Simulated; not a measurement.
# Sn2S4, BLYP: a self-consistent calculation at fixed positions

Program: an electronic-structure code (development build), plane waves with its own PAW datasets. The cell is a known structure type with other elements put in, at an estimated volume. It was generated, and needn't be a real material.

## Input

Lengths are in Å, energies in eV and positions fractional. Keys for the starting density, mixing and convergence are left out.

```yaml
crystal:
  lattice:
    - [1.649571, 2.857137, 0.0]
    - [-1.649571, 2.857137, 0.0]
    - [0.0, 0.0, 13.006041]
  atoms:
    - { symbol: Sn, position: [0.33333, 0.33334, 0.25] }
    - { symbol: Sn, position: [0.66666, 0.66667, 0.75] }
    - { symbol: S, position: [0.33333, 0.33334, 0.621] }
    - { symbol: S, position: [0.66666, 0.66667, 0.121] }
    - { symbol: S, position: [0.33333, 0.33334, 0.879] }
    - { symbol: S, position: [0.66667, 0.66667, 0.379] }
kpoints:
  mp_grid: { grid: [6, 6, 2], shift: [0.0, 0.0, 0.0] }
magnetization:
  spin_polarized: false
scf:
  occupations: { method: fermi_dirac, width: 0.0227 }
  lower_state_search: "off"
hamiltonian:
  pseudopotentials: { kind: paw }
  xc: blyp
basis:
  ecutwfc: 420
```

## Result

- Free energy: -15705.4536 eV per cell, -2617.5756 eV per atom (its zero depends on the PAW datasets)
- Energy extrapolated to zero smearing: -15705.4518 eV per cell
- Valence electrons: 52
- k-points at the start of the run: 14
- Spin: not polarised

Electrons near each atom are the smooth valence density's integral over a sphere (radii in Å: Sn 1.40, S 1.32). The spheres may overlap, only waves up to 11 Å⁻¹ are summed, and the values aren't ionic charges.

| Atom | Electrons |
|---|---|
| Sn 1 | 12.45 |
| Sn 2 | 12.45 |
| S 3 | 5.38 |
| S 4 | 5.38 |
| S 5 | 5.38 |
| S 6 | 5.38 |

Long-wave Fourier components of the smooth valence density, as its integral over the cell times exp(-iG·r), in electrons:

| h k l | d, Å | Re | Im |
|---|---|---|---|
| 0 0 2 | 6.503 | -23.1 | 0.00 |
| 0 0 4 | 3.252 | 5.24 | 0.00 |
| 0 1 0 | 2.857 | -12.8 | 0.00 |
| 1 0 0 | 2.857 | -12.8 | 0.00 |
| 1 1 0 | 2.857 | -12.8 | 0.00 |
| 0 1 1 | 2.791 | -7.57 | 0.00 |
| 0 1 -1 | 2.791 | 7.57 | 0.00 |
| 1 0 1 | 2.791 | -7.57 | 0.00 |
| 1 0 -1 | 2.791 | 7.57 | 0.00 |
| 1 1 1 | 2.791 | 7.57 | 0.00 |
| 1 1 -1 | 2.791 | -7.57 | 0.00 |
| 0 1 2 | 2.616 | 7.14 | 0.00 |
| 0 1 -2 | 2.616 | 7.14 | 0.00 |
| 1 0 2 | 2.616 | 7.14 | 0.00 |

This state isn't known to be the ground state.
